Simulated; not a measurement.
# Rb4Na2Cr2F12, PBE: a self-consistent calculation at fixed positions

Program: an electronic-structure code (development build), plane waves with its own PAW datasets. The cell is a slab in vacuum. It was generated, and needn't be a real material.

## Input

Lengths are in Å, energies in eV and positions fractional. Keys for the starting density, mixing and convergence are left out.

```yaml
crystal:
  lattice:
    - [5.906939, 0.0, 0.0]
    - [2.975202, 5.11926, 0.0]
    - [0.0, 0.0, 16.837524]
  atoms:
    - { symbol: Rb, position: [0.474689, 0.45749, 0.186533] }
    - { symbol: Rb, position: [0.795692, 0.751068, 0.447025] }
    - { symbol: Rb, position: [0.784291, 0.750159, 0.049288] }
    - { symbol: Rb, position: [0.130031, 0.099701, 0.314431] }
    - { symbol: Na, position: [0.816575, 0.750351, 0.242158] }
    - { symbol: Na, position: [0.106401, 0.111749, 0.528678] }
    - { symbol: Cr, position: [0.153271, 0.075933, 0.09906] }
    - { symbol: Cr, position: [0.483, 0.419129, 0.395697] }
    - { symbol: F, position: [0.445264, 0.935806, 0.16773] }
    - { symbol: F, position: [0.740306, 0.303005, 0.450878] }
    - { symbol: F, position: [0.269136, 0.306254, 0.02989] }
    - { symbol: F, position: [0.60994, 0.613441, 0.330792] }
    - { symbol: F, position: [0.842101, 0.252925, 0.060642] }
    - { symbol: F, position: [0.158404, 0.585776, 0.331898] }
    - { symbol: F, position: [0.960757, 0.011778, 0.170087] }
    - { symbol: F, position: [0.343867, 0.324548, 0.457106] }
    - { symbol: F, position: [0.016969, 0.433773, 0.161055] }
    - { symbol: F, position: [0.337884, 0.702077, 0.479856] }
    - { symbol: F, position: [0.24315, 0.84371, 0.03498] }
    - { symbol: F, position: [0.611509, 0.104293, 0.328021] }
kpoints:
  mp_grid: { grid: [4, 4, 1], shift: [0.0, 0.5, 0.0] }
magnetization:
  spin_polarized: false
scf:
  occupations: { method: fermi_dirac }
  lower_state_search: "off"
hamiltonian:
  pseudopotentials: { kind: paw }
  xc: pbe
basis:
  ecutwfc: 420
```

## Result

- Free energy: -32510.2758 eV per cell, -1625.5138 eV per atom (its zero depends on the PAW datasets)
- Energy extrapolated to zero smearing: -32509.8695 eV per cell
- Valence electrons: 166
- k-points at the start of the run: 8
- Spin: not polarised

Electrons near each atom are the smooth valence density's integral over a sphere (radii in Å: Rb 1.40, Na 1.40, Cr 1.40, F 0.96). The spheres may overlap, only waves up to 11 Å⁻¹ are summed, and the values aren't ionic charges.

| Atom | Electrons |
|---|---|
| Rb 1 | 7.49 |
| Rb 2 | 7.50 |
| Rb 3 | 7.50 |
| Rb 4 | 7.47 |
| Na 5 | 8.47 |
| Na 6 | 8.22 |
| Cr 7 | 15.67 |
| Cr 8 | 16.20 |
| F 9 | 6.75 |
| F 10 | 6.89 |
| F 11 | 6.64 |
| F 12 | 6.74 |
| F 13 | 6.78 |
| F 14 | 6.73 |
| F 15 | 6.76 |
| F 16 | 6.90 |
| F 17 | 6.73 |
| F 18 | 6.70 |
| F 19 | 6.82 |
| F 20 | 6.72 |

Long-wave Fourier components of the smooth valence density, as the integral over the cell of the density times exp(-iG·r), in electrons:

| h k l | d, Å | Re | Im |
|---|---|---|---|
| 0 0 1 | 16.837 | -7.57 | -91.8 |
| 0 0 2 | 8.419 | 23.2 | -4.46 |
| 0 0 3 | 5.612 | -7.43 | -42.2 |
| 1 1 0 | 5.126 | 9.02 | -10.1 |
| 0 1 0 | 5.119 | 0.25 | -10.7 |
| 1 0 0 | 5.107 | 1.19 | -12.2 |
| 1 1 1 | 4.904 | -13.4 | -16.7 |
| 1 1 -1 | 4.904 | -13.2 | -14.4 |
| 0 1 1 | 4.898 | 18.4 | 4.55 |
| 0 1 -1 | 4.898 | 20.7 | -0.07 |
| 1 0 1 | 4.887 | 21.7 | -3.03 |
| 1 0 -1 | 4.887 | 19.6 | -7.30 |
| 1 1 2 | 4.378 | -16.0 | -1.42 |
| 1 1 -2 | 4.378 | 38.2 | -16.4 |

This state isn't known to be the ground state. Spin polarisation was switched off, and a magnetic state may lie much lower.
